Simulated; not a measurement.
# Mg2F4, PBE: a self-consistent calculation at fixed positions

Program: an electronic-structure code (development build), plane waves with its own PAW datasets. The cell is strained, with displaced atoms. It was generated, and needn't be a real material.

## Input

Lengths are in Å, energies in eV and positions fractional. Keys for the starting density, mixing and convergence are left out.

```yaml
crystal:
  lattice:
    - [4.596746, -0.026652, -0.078712]
    - [-0.026652, 4.609449, 0.045177]
    - [-0.051964, 0.029825, 3.020832]
  atoms:
    - { symbol: Mg, position: [0.997492, 0.995028, 0.980001] }
    - { symbol: Mg, position: [0.469235, 0.500937, 0.447715] }
    - { symbol: F, position: [0.317484, 0.322179, 0.047864] }
    - { symbol: F, position: [0.205473, 0.790743, 0.474583] }
    - { symbol: F, position: [0.688498, 0.70658, 0.930331] }
    - { symbol: F, position: [0.798713, 0.197241, 0.417397] }
kpoints:
  mp_grid: { grid: [4, 4, 6], shift: [0.5, 0.5, 0.5] }
magnetization:
  spin_polarized: false
scf:
  occupations: { method: fermi_dirac }
  lower_state_search: "off"
hamiltonian:
  pseudopotentials: { kind: paw }
  xc: pbe
basis:
  ecutwfc: 420
```

## Result

- Free energy: -7089.8043 eV per cell, -1181.6341 eV per atom (its zero depends on the PAW datasets)
- Energy extrapolated to zero smearing: -7089.8043 eV per cell
- Valence electrons: 48
- k-points at the start of the run: 48
- Spin: not polarised

Electrons near each atom are the smooth valence density's integral over a sphere (radii in Å: Mg 1.40, F 0.96). The spheres may overlap, only waves up to 11 Å⁻¹ are summed, and the values aren't ionic charges.

| Atom | Electrons |
|---|---|
| Mg 1 | 9.83 |
| Mg 2 | 11.10 |
| F 3 | 6.87 |
| F 4 | 6.81 |
| F 5 | 6.78 |
| F 6 | 6.78 |

Long-wave Fourier components of the smooth valence density, as its integral over the cell times exp(-iG·r), in electrons:

| h k l | d, Å | Re | Im |
|---|---|---|---|
| 0 1 0 | 4.609 | -0.85 | 0.87 |
| 1 0 0 | 4.595 | -1.22 | -1.35 |
| 1 -1 0 | 3.272 | 16.4 | 2.69 |
| 1 1 0 | 3.236 | 17.7 | 2.91 |
| 0 0 1 | 3.019 | 0.36 | -4.39 |
| 1 0 -1 | 2.564 | 8.49 | 0.00 |
| 0 1 1 | 2.548 | 1.75 | 1.56 |
| 0 1 -1 | 2.503 | 11.7 | -2.48 |
| 1 0 1 | 2.485 | 4.12 | 3.48 |
| 0 2 0 | 2.304 | -1.87 | 1.00 |
| 2 0 0 | 2.297 | -1.91 | 3.07 |
| 1 -1 -1 | 2.262 | 14.7 | -2.52 |
| 1 1 -1 | 2.219 | -16.5 | 4.61 |
| 1 1 1 | 2.196 | -11.1 | -4.89 |

This state isn't known to be the ground state.
